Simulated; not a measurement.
# B2Fe2P6, PBE: a self-consistent calculation at fixed positions

Program: an electronic-structure code (development build), plane waves with its own PAW datasets. The cell is a known structure type with other elements put in, then strained and with its atoms displaced. It was generated, and needn't be a real material.

## Input

Lengths are in Å, energies in eV and positions fractional. Keys for the starting density, mixing and convergence are left out.

```yaml
crystal:
  lattice:
    - [2.85999, 4.862446, -0.082453]
    - [-2.753291, 4.800844, 0.007122]
    - [-0.129111, -3.266516, 5.760258]
  atoms:
    - { symbol: B, position: [0.256296, 0.245668, 0.74529] }
    - { symbol: B, position: [0.746365, 0.760572, 0.25076] }
    - { symbol: Fe, position: [0.018898, 0.998286, 0.010012] }
    - { symbol: Fe, position: [0.497058, 0.496766, 0.502614] }
    - { symbol: P, position: [0.55585, 0.946569, 0.742792] }
    - { symbol: P, position: [0.249229, 0.551201, 0.750865] }
    - { symbol: P, position: [0.955889, 0.245552, 0.74786] }
    - { symbol: P, position: [0.450942, 0.055562, 0.241556] }
    - { symbol: P, position: [0.756916, 0.454805, 0.266963] }
    - { symbol: P, position: [0.049442, 0.747445, 0.252233] }
kpoints:
  mp_grid: { grid: [4, 4, 3], shift: [0.0, 0.0, 0.0] }
magnetization:
  spin_polarized: false
scf:
  occupations: { method: fermi_dirac }
  lower_state_search: "off"
hamiltonian:
  pseudopotentials: { kind: paw }
  xc: pbe
basis:
  ecutwfc: 420
```

## Result

- Free energy: -13801.3794 eV per cell, -1380.1379 eV per atom (its zero depends on the PAW datasets)
- Energy extrapolated to zero smearing: -13801.2383 eV per cell
- Valence electrons: 68
- k-points at the start of the run: 26
- Spin: not polarised

Electrons near each atom are the smooth valence density's integral over a sphere (radii in Å: B 1.15, Fe 1.40, P 1.39). The spheres may overlap, only waves up to 11 Å⁻¹ are summed, and the values aren't ionic charges.

| Atom | Electrons |
|---|---|
| B 1 | 4.02 |
| B 2 | 4.03 |
| Fe 3 | 15.78 |
| Fe 4 | 15.84 |
| P 5 | 4.74 |
| P 6 | 4.79 |
| P 7 | 4.73 |
| P 8 | 4.87 |
| P 9 | 4.67 |
| P 10 | 4.80 |

Long-wave Fourier components of the smooth valence density, as its integral over the cell times exp(-iG·r), in electrons:

| h k l | d, Å | Re | Im |
|---|---|---|---|
| 0 0 1 | 5.732 | -0.57 | -0.65 |
| 1 1 -1 | 4.669 | -0.18 | -1.30 |
| 1 0 0 | 4.667 | -0.02 | -1.88 |
| 0 1 0 | 4.653 | 0.17 | -0.05 |
| 1 0 -1 | 4.322 | 20.2 | -0.56 |
| 1 1 0 | 4.184 | 19.9 | -0.69 |
| 0 1 -1 | 4.160 | 20.6 | 1.46 |
| 0 1 1 | 3.236 | 28.9 | -0.51 |
| 1 1 -2 | 3.236 | 28.6 | 0.25 |
| 1 0 1 | 3.175 | 28.1 | -2.42 |
| 0 0 2 | 2.866 | 9.90 | -1.77 |
| 1 0 -2 | 2.863 | 0.38 | -0.77 |
| 2 1 -1 | 2.819 | 20.3 | -1.05 |
| 1 -1 0 | 2.805 | 20.5 | -1.35 |

This state isn't known to be the ground state.
